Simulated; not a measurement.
# Ge4Ba4Ag8Se15Na, LDA: a self-consistent calculation at fixed positions

Program: an electronic-structure code (development build), plane waves with its own PAW datasets. The cell is a crystal's, with a point defect. It was generated, and needn't be a real material.

## Input

Lengths are in Å, energies in eV and positions fractional. Keys for the starting density, mixing and convergence are left out.

```yaml
crystal:
  lattice:
    - [-0.013954, 7.160433, 8.141576]
    - [10.449031, -3.584463, 4.056625]
    - [3.481518, 3.568728, -4.066644]
  atoms:
    - { symbol: Ge, position: [0.242419, 0.119449, 0.644543] }
    - { symbol: Ge, position: [0.261184, 0.622141, 0.115749] }
    - { symbol: Ge, position: [0.748505, 0.380052, 0.879887] }
    - { symbol: Ge, position: [0.747907, 0.859576, 0.373598] }
    - { symbol: Ba, position: [0.986962, 0.9908, 0.00347] }
    - { symbol: Ba, position: [0.000716, 0.492951, 0.493847] }
    - { symbol: Ba, position: [0.487402, 0.249133, 0.266119] }
    - { symbol: Ba, position: [0.497586, 0.757559, 0.75062] }
    - { symbol: Ag, position: [0.346601, 0.420283, 0.702841] }
    - { symbol: Ag, position: [0.351108, 0.928273, 0.208027] }
    - { symbol: Ag, position: [0.859157, 0.177331, 0.471081] }
    - { symbol: Ag, position: [0.851995, 0.667446, 0.95359] }
    - { symbol: Ag, position: [0.146186, 0.329678, 0.034055] }
    - { symbol: Ag, position: [0.152138, 0.822269, 0.527204] }
    - { symbol: Ag, position: [0.636149, 0.069611, 0.783442] }
    - { symbol: Ag, position: [0.648303, 0.566292, 0.28756] }
    - { symbol: Se, position: [0.433905, 0.209173, 0.743365] }
    - { symbol: Se, position: [0.427288, 0.706655, 0.245262] }
    - { symbol: Se, position: [0.924012, 0.460301, 0.007818] }
    - { symbol: Se, position: [0.919015, 0.969123, 0.47544] }
    - { symbol: Se, position: [0.232631, 0.117228, 0.261152] }
    - { symbol: Se, position: [0.231606, 0.622957, 0.770907] }
    - { symbol: Se, position: [0.732231, 0.371318, 0.519327] }
    - { symbol: Se, position: [0.744744, 0.864241, 0.008981] }
    - { symbol: Na, position: [0.073686, 0.233231, 0.684639] }
    - { symbol: Se, position: [0.085762, 0.725095, 0.204119] }
    - { symbol: Se, position: [0.578999, 0.472718, 0.940983] }
    - { symbol: Se, position: [0.578357, 0.970805, 0.452968] }
    - { symbol: Se, position: [0.278234, 0.4428, 0.299058] }
    - { symbol: Se, position: [0.263725, 0.934114, 0.79439] }
    - { symbol: Se, position: [0.767826, 0.18727, 0.026659] }
    - { symbol: Se, position: [0.755316, 0.68507, 0.540838] }
kpoints:
  mp_grid: { grid: [2, 2, 3], shift: [0.0, 0.5, 0.5] }
magnetization:
  spin_polarized: false
scf:
  occupations: { method: fermi_dirac }
  lower_state_search: "off"
hamiltonian:
  pseudopotentials: { kind: paw }
  xc: lda
total_charge: -1
basis:
  ecutwfc: 420
```

## Result

- Free energy: -181869.4289 eV per cell, -5683.4197 eV per atom (its zero depends on the PAW datasets)
- Energy extrapolated to zero smearing: -181869.3427 eV per cell
- Valence electrons: 498
- k-points at the start of the run: 6
- Spin: not polarised

Electrons near each atom are the smooth valence density's integral over a sphere (radii in Å: Ge 1.40, Ba 1.40, Ag 1.40, Se 1.40, Na 1.40). The spheres may overlap, only waves up to 11 Å⁻¹ are summed, and the values aren't ionic charges.

| Atom | Electrons |
|---|---|
| Ge 1 | 13.18 |
| Ge 2 | 13.51 |
| Ge 3 | 13.48 |
| Ge 4 | 13.36 |
| Ba 5 | 7.36 |
| Ba 6 | 7.34 |
| Ba 7 | 7.36 |
| Ba 8 | 7.34 |
| Ag 9 | 18.04 |
| Ag 10 | 18.02 |
| Ag 11 | 18.05 |
| Ag 12 | 18.07 |
| Ag 13 | 18.01 |
| Ag 14 | 18.09 |
| Ag 15 | 18.10 |
| Ag 16 | 18.11 |
| Se 17 | 15.12 |
| Se 18 | 15.19 |
| Se 19 | 15.17 |
| Se 20 | 15.12 |
| Se 21 | 15.06 |
| Se 22 | 15.20 |
| Se 23 | 15.11 |
| Se 24 | 15.13 |
| Na 25 | 8.66 |
| Se 26 | 15.12 |
| Se 27 | 15.20 |
| Se 28 | 15.13 |
| Se 29 | 15.18 |
| Se 30 | 15.20 |
| Se 31 | 15.10 |
| Se 32 | 15.24 |

Long-wave Fourier components of the smooth valence density, as its integral over the cell times exp(-iG·r), in electrons:

| h k l | d, Å | Re | Im |
|---|---|---|---|
| 0 1 0 | 11.690 | -4.28 | 7.62 |
| 1 0 0 | 10.753 | -8.21 | 2.58 |
| 1 1 0 | 8.194 | 3.04 | 2.00 |
| 1 -1 0 | 7.661 | -3.80 | -5.37 |
| 0 0 1 | 6.363 | 1.08 | -4.20 |
| 0 2 0 | 5.845 | 9.08 | 4.37 |
| 0 1 1 | 5.841 | -1.87 | 0.80 |
| 1 0 -1 | 5.775 | 8.72 | 6.17 |
| 2 0 0 | 5.377 | -106 | 5.67 |
| 0 1 -1 | 5.367 | -88.1 | -3.75 |
| 1 -1 -1 | 5.295 | -41.1 | 7.35 |
| 1 2 0 | 5.287 | -20.7 | 2.45 |
| 1 0 1 | 5.219 | -1.19 | -8.34 |
| 1 1 -1 | 5.068 | 4.54 | 1.33 |

This state isn't known to be the ground state.
